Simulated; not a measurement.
# Pr2S4Rb2, PBE +U: a self-consistent calculation at fixed positions

Program: an electronic-structure code (development build), plane waves with its own PAW datasets. The cell is strained, with displaced atoms. It was generated, and needn't be a real material.

## Input

Lengths are in Å, energies in eV and positions fractional. Keys for the starting density, mixing and convergence are left out.

```yaml
crystal:
  lattice:
    - [6.557949, 3.599634, 0.245943]
    - [-2.236247, 3.686694, -0.00269]
    - [2.41077, 1.324041, 8.170445]
  atoms:
    - { symbol: Pr, position: [0.954929, 0.533472, 0.558736] }
    - { symbol: Pr, position: [0.487727, 0.055595, 0.511751] }
    - { symbol: S, position: [0.238999, 0.492771, 0.719155] }
    - { symbol: S, position: [0.777547, 0.96423, 0.723831] }
    - { symbol: S, position: [0.235752, 0.98921, 0.322631] }
    - { symbol: S, position: [0.742568, 0.505465, 0.333816] }
    - { symbol: Rb, position: [0.007114, 0.034117, 0.977418] }
    - { symbol: Rb, position: [0.518363, 0.553762, 0.023642] }
kpoints:
  mp_grid: { grid: [3, 4, 3], shift: [0.5, 0.0, 0.5] }
magnetization:
  spin_polarized: true
scf:
  occupations: { method: fermi_dirac }
hamiltonian:
  pseudopotentials: { kind: paw }
  xc: pbe
  hubbard:
    projectors: all-electron-ortho-atomic
    sites: [{ species: Pr, l: f, u_eff: 2.69 }]
basis:
  ecutwfc: 420
```

## Result

- Free energy: -24024.5574 eV per cell, -3003.0697 eV per atom (its zero depends on the PAW datasets)
- Energy extrapolated to zero smearing: -24024.5572 eV per cell
- Valence electrons: 68
- k-points at the start of the run: 19
- Spin: collinear
- Total spin moment of the cell: about 4.0 μB

Electrons near each atom are the smooth valence density's integral over a sphere (radii in Å: Pr 1.40, S 1.32, Rb 1.40). The spheres may overlap, only waves up to 11 Å⁻¹ are summed, and the values aren't ionic charges. The spin moments are the program's own, from other spheres that don't overlap.

| Atom | Electrons | Spin moment, μB |
|---|---|---|
| Pr 1 | 10.40 | 1.93 |
| Pr 2 | 10.28 | 1.98 |
| S 3 | 5.33 | -0.03 |
| S 4 | 5.46 | -0.02 |
| S 5 | 5.24 | -0.03 |
| S 6 | 5.31 | -0.03 |
| Rb 7 | 7.48 | 0.00 |
| Rb 8 | 7.46 | 0.00 |

Long-wave Fourier components of the smooth valence density, as its integral over the cell times exp(-iG·r), in electrons:

| h k l | d, Å | Re | Im |
|---|---|---|---|
| 0 0 1 | 8.076 | -13.4 | 5.86 |
| 1 0 0 | 7.006 | 1.23 | 2.52 |
| 1 0 1 | 6.545 | -0.20 | 4.45 |
| 1 0 -1 | 4.561 | 1.43 | -6.29 |
| 0 1 0 | 4.308 | -0.26 | 0.82 |
| 1 0 2 | 4.189 | -2.11 | 0.94 |
| 0 0 2 | 4.038 | 12.2 | -2.57 |
| 0 1 1 | 3.802 | 0.09 | 0.63 |
| 0 1 -1 | 3.800 | 0.71 | 2.23 |
| 1 -1 0 | 3.738 | -0.72 | -4.61 |
| 2 0 1 | 3.724 | -0.90 | -3.95 |
| 1 -1 1 | 3.662 | 10.2 | 8.53 |
| 1 1 0 | 3.605 | -4.01 | -2.13 |
| 1 1 1 | 3.538 | 9.12 | -6.86 |

This state isn't known to be the ground state. An open f shell has many self-consistent states, and a run often ends in a higher one.
